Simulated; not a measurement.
# Ba2Cu2Br2O4, PBE +U: a self-consistent calculation at fixed positions

Program: an electronic-structure code (development build), plane waves with its own PAW datasets. The cell is a crystal's, with a point defect. It was generated, and needn't be a real material.

## Input

Lengths are in Å, energies in eV and positions fractional. Keys for the starting density, mixing and convergence are left out.

```yaml
crystal:
  lattice:
    - [0.036509, 5.43791, -0.04739]
    - [5.647012, 0.036509, -0.015168]
    - [2.861691, 2.799479, -7.371403]
  atoms:
    - { symbol: Ba, position: [0.370595, 0.37611, 0.266886] }
    - { symbol: Ba, position: [0.644802, 0.636202, 0.729279] }
    - { symbol: Cu, position: [0.983134, 0.47411, 0.003642] }
    - { symbol: Cu, position: [0.996917, 0.976482, 0.009323] }
    - { symbol: Br, position: [0.765773, 0.283421, 0.504895] }
    - { symbol: Br, position: [0.243636, 0.749036, 0.491341] }
    - { symbol: O, position: [0.25271, 0.241999, 0.005867] }
    - { symbol: O, position: [0.245436, 0.744991, 0.988275] }
    - { symbol: O, position: [0.753911, 0.754914, 0.997549] }
    - { symbol: O, position: [0.74102, 0.235466, 0.012971] }
kpoints:
  mp_grid: { grid: [4, 4, 3], shift: [0.5, 0.5, 0.0] }
magnetization:
  spin_polarized: true
scf:
  occupations: { method: fermi_dirac, width: 0.1038 }
hamiltonian:
  pseudopotentials: { kind: paw }
  xc: pbe
  hubbard:
    projectors: all-electron-ortho-atomic
    sites: [{ species: Cu, l: d, u: 6.67, j: 0.61 }]
basis:
  ecutwfc: 420
```

## Result

- Free energy: -32986.8307 eV per cell, -3298.6831 eV per atom (its zero depends on the PAW datasets)
- Energy extrapolated to zero smearing: -32986.8170 eV per cell
- Valence electrons: 96
- k-points at the start of the run: 24
- Spin: collinear, with every site's spin moment under 0.01 μB

Electrons near each atom are the smooth valence density's integral over a sphere (radii in Å: Ba 1.40, Cu 1.40, Br 1.40, O 0.95). The spheres may overlap, only waves up to 11 Å⁻¹ are summed, and the values aren't ionic charges.

| Atom | Electrons |
|---|---|
| Ba 1 | 7.37 |
| Ba 2 | 7.36 |
| Cu 3 | 19.09 |
| Cu 4 | 19.01 |
| Br 5 | 6.14 |
| Br 6 | 6.15 |
| O 7 | 5.48 |
| O 8 | 5.51 |
| O 9 | 5.52 |
| O 10 | 5.53 |

Long-wave Fourier components of the smooth valence density, as its integral over the cell times exp(-iG·r), in electrons:

| h k l | d, Å | Re | Im |
|---|---|---|---|
| 0 0 1 | 7.339 | 44.9 | -1.80 |
| 0 1 1 | 5.279 | -7.22 | -0.81 |
| 0 1 0 | 5.261 | -9.42 | 0.23 |
| 1 0 1 | 5.127 | 24.3 | 1.13 |
| 1 0 0 | 5.070 | 26.0 | 2.48 |
| 1 1 1 | 3.942 | 2.13 | -0.68 |
| 1 -1 0 | 3.891 | 1.44 | -1.97 |
| 0 1 2 | 3.707 | 5.13 | -1.39 |
| 0 1 -1 | 3.688 | 9.80 | -0.07 |
| 0 0 2 | 3.670 | 49.4 | -2.85 |
| 1 0 2 | 3.668 | 40.8 | -0.69 |
| 1 0 -1 | 3.606 | 37.5 | 2.69 |
| 1 1 2 | 3.497 | 6.22 | -2.10 |
| 1 -1 1 | 3.450 | 6.38 | -1.18 |

This state isn't known to be the ground state.
